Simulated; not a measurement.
# HfF6Rb2, r2SCAN: a self-consistent calculation at fixed positions

Program: an electronic-structure code (development build), plane waves with its own PAW datasets. The cell is strained, with displaced atoms. It was generated, and needn't be a real material.

## Input

Lengths are in Å, energies in eV and positions fractional. Keys for the starting density, mixing and convergence are left out.

```yaml
crystal:
  lattice:
    - [5.899542, -0.022814, -0.088267]
    - [-2.969528, 5.190609, -0.028987]
    - [-0.069287, -0.066276, 4.756017]
  atoms:
    - { symbol: Hf, position: [0.977025, 0.993583, 0.977239] }
    - { symbol: F, position: [0.162112, 0.827785, 0.249797] }
    - { symbol: F, position: [0.174287, 0.285148, 0.238512] }
    - { symbol: F, position: [0.669395, 0.797086, 0.230877] }
    - { symbol: F, position: [0.84895, 0.204267, 0.822871] }
    - { symbol: F, position: [0.326237, 0.168417, 0.755846] }
    - { symbol: F, position: [0.844367, 0.661426, 0.783019] }
    - { symbol: Rb, position: [0.328861, 0.646282, 0.652998] }
    - { symbol: Rb, position: [0.695821, 0.358873, 0.341561] }
kpoints:
  mp_grid: { grid: [4, 4, 4], shift: [0.5, 0.5, 0.0] }
magnetization:
  spin_polarized: false
scf:
  occupations: { method: gaussian, width: 0.017 }
  lower_state_search: "off"
hamiltonian:
  pseudopotentials: { kind: paw }
  xc: r2scan
basis:
  ecutwfc: 500
```

## Result

- Free energy: -27162.4783 eV per cell, -3018.0531 eV per atom (its zero depends on the PAW datasets)
- Energy extrapolated to zero smearing: -27162.4783 eV per cell
- Valence electrons: 86
- k-points at the start of the run: 32
- Spin: not polarised

Electrons near each atom are the smooth valence density's integral over a sphere (radii in Å: Hf 1.40, F 0.96, Rb 1.40). The spheres may overlap, only waves up to 11 Å⁻¹ are summed, and the values aren't ionic charges.

| Atom | Electrons |
|---|---|
| Hf 1 | 24.53 |
| F 2 | 6.73 |
| F 3 | 6.80 |
| F 4 | 6.76 |
| F 5 | 6.80 |
| F 6 | 6.74 |
| F 7 | 6.80 |
| Rb 8 | 7.49 |
| Rb 9 | 7.50 |

Long-wave Fourier components of the smooth valence density, as its integral over the cell times exp(-iG·r), in electrons:

| h k l | d, Å | Re | Im |
|---|---|---|---|
| 0 1 0 | 5.178 | 18.8 | 0.27 |
| 1 -1 0 | 5.143 | 24.1 | -0.55 |
| 1 0 0 | 5.106 | 23.9 | 2.68 |
| 0 0 1 | 4.753 | 19.7 | 2.04 |
| 0 1 -1 | 3.552 | 18.7 | -1.77 |
| 1 0 -1 | 3.550 | 24.6 | 3.15 |
| 1 -1 -1 | 3.511 | 19.6 | 3.31 |
| 1 -1 1 | 3.470 | 22.3 | 3.14 |
| 0 1 1 | 3.453 | 26.1 | 0.14 |
| 1 0 1 | 3.412 | 20.4 | 8.43 |
| 1 -2 0 | 2.990 | 15.3 | 0.88 |
| 1 1 0 | 2.968 | 13.8 | -1.59 |
| 2 -1 0 | 2.949 | 13.4 | 0.54 |
| 0 2 0 | 2.589 | -6.77 | -1.16 |

This state isn't known to be the ground state.
